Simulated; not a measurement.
# LaBa2SbO6, PBE: a self-consistent calculation at fixed positions

Program: an electronic-structure code (development build), plane waves with its own PAW datasets. The cell is a known structure type with other elements put in, then strained and with its atoms displaced. It was generated, and needn't be a real material.

## Input

Lengths are in Å, energies in eV and positions fractional. Keys for the starting density, mixing and convergence are left out.

```yaml
crystal:
  lattice:
    - [0.01056, 4.377817, 4.34645]
    - [4.337447, -0.016205, 4.373215]
    - [4.314514, 4.381648, 0.006728]
  atoms:
    - { symbol: La, position: [0.488874, 0.473697, 0.532165] }
    - { symbol: Ba, position: [0.234928, 0.250624, 0.293036] }
    - { symbol: Ba, position: [0.729189, 0.766716, 0.748104] }
    - { symbol: Sb, position: [0.068512, 0.976876, 0.948524] }
    - { symbol: O, position: [0.762292, 0.205149, 0.215391] }
    - { symbol: O, position: [0.16243, 0.832014, 0.272793] }
    - { symbol: O, position: [0.260419, 0.764847, 0.710422] }
    - { symbol: O, position: [0.799572, 0.205171, 0.755133] }
    - { symbol: O, position: [0.237417, 0.195975, 0.760705] }
    - { symbol: O, position: [0.744801, 0.792496, 0.258589] }
kpoints:
  mp_grid: { grid: [4, 4, 4], shift: [0.0, 0.0, 0.0] }
magnetization:
  spin_polarized: false
scf:
  occupations: { method: fermi_dirac }
  lower_state_search: "off"
hamiltonian:
  pseudopotentials: { kind: paw }
  xc: pbe
basis:
  ecutwfc: 420
```

## Result

- Free energy: -28044.4767 eV per cell, -2804.4477 eV per atom (its zero depends on the PAW datasets)
- Energy extrapolated to zero smearing: -28044.4767 eV per cell
- Valence electrons: 82
- k-points at the start of the run: 36
- Spin: not polarised

Electrons near each atom are the smooth valence density's integral over a sphere (radii in Å: La 1.40, Ba 1.40, Sb 1.40, O 0.95). The spheres may overlap, only waves up to 11 Å⁻¹ are summed, and the values aren't ionic charges.

| Atom | Electrons |
|---|---|
| La 1 | 8.49 |
| Ba 2 | 7.37 |
| Ba 3 | 7.35 |
| Sb 4 | 14.29 |
| O 5 | 5.59 |
| O 6 | 5.64 |
| O 7 | 5.80 |
| O 8 | 5.68 |
| O 9 | 5.95 |
| O 10 | 5.55 |

Long-wave Fourier components of the smooth valence density, as its integral over the cell times exp(-iG·r), in electrons:

| h k l | d, Å | Re | Im |
|---|---|---|---|
| 0 1 0 | 5.054 | 14.8 | 0.20 |
| 1 1 1 | 5.029 | 10.9 | 0.70 |
| 0 0 1 | 5.018 | 1.43 | 5.13 |
| 1 0 0 | 5.013 | 8.08 | -4.56 |
| 1 0 1 | 4.388 | 17.6 | -0.46 |
| 1 1 0 | 4.356 | 16.8 | -2.93 |
| 0 1 1 | 4.321 | 14.9 | 1.20 |
| 0 1 -1 | 3.099 | 11.3 | -1.38 |
| 2 1 1 | 3.084 | 11.4 | -2.01 |
| 1 -1 0 | 3.083 | 12.6 | -3.91 |
| 1 2 1 | 3.080 | 12.6 | -3.63 |
| 1 1 2 | 3.074 | 10.9 | -1.92 |
| 1 0 -1 | 3.056 | 7.34 | 0.15 |
| 1 -1 1 | 2.648 | 1.70 | -1.87 |

This state isn't known to be the ground state.
